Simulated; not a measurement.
# Pt2, PBE: a self-consistent calculation at fixed positions

Program: an electronic-structure code (development build), plane waves with its own PAW datasets. The system is an isolated atom, molecule or cluster in a periodic box.

## Input

Lengths are in Å, energies in eV and positions fractional. Keys for the starting density, mixing and convergence are left out.

```yaml
crystal:
  lattice:
    - [9.4975, 0.0, 0.0]
    - [0.0, 10.679366, 0.0]
    - [0.0, 0.0, 10.149983]
  atoms:
    - { symbol: Pt, position: [0.701816, 0.656773, 0.574405] }
    - { symbol: Pt, position: [0.758276, 0.498498, 0.393859] }
kpoints:
  mp_grid: { grid: [1, 1, 1], shift: [0.0, 0.0, 0.0] }
magnetization:
  spin_polarized: false
scf:
  occupations: { method: gaussian, width: 0.0111 }
  lower_state_search: "off"
hamiltonian:
  pseudopotentials: { kind: paw }
  xc: pbe
basis:
  ecutwfc: 420
```

## Result

- Free energy: -25037.9001 eV per cell, -12518.9500 eV per atom (its zero depends on the PAW datasets)
- Energy extrapolated to zero smearing: -25037.8912 eV per cell
- Valence electrons: 36
- k-points at the start of the run: 1
- Spin: not polarised

Electrons near each atom are the smooth valence density's integral over a sphere (radii in Å: Pt 1.40). The spheres may overlap, only waves up to 11 Å⁻¹ are summed, and the values aren't ionic charges.

| Atom | Electrons |
|---|---|
| Pt 1 | 16.56 |
| Pt 2 | 16.56 |

Long-wave Fourier components of the smooth valence density, as its integral over the cell times exp(-iG·r), in electrons:

| h k l | d, Å | Re | Im |
|---|---|---|---|
| 0 1 0 | 10.679 | -26.8 | 14.2 |
| 0 0 1 | 10.150 | -28.9 | -2.89 |
| 1 0 0 | 9.498 | -4.18 | 33.2 |
| 0 1 1 | 7.357 | 15.1 | -6.15 |
| 0 1 -1 | 7.357 | 27.1 | -18.1 |
| 1 1 0 | 7.097 | -10.9 | -28.9 |
| 1 -1 0 | 7.097 | 14.7 | -20.9 |
| 1 0 1 | 6.935 | 6.69 | -29.2 |
| 1 0 -1 | 6.935 | 0.62 | -24.0 |
| 1 1 1 | 5.816 | 5.15 | 19.1 |
| 1 1 -1 | 5.816 | 13.4 | 26.9 |
| 1 -1 1 | 5.816 | -20.1 | 23.3 |
| 1 -1 -1 | 5.816 | -5.12 | 9.07 |
| 0 2 0 | 5.340 | 9.38 | -13.9 |

This state isn't known to be the ground state.
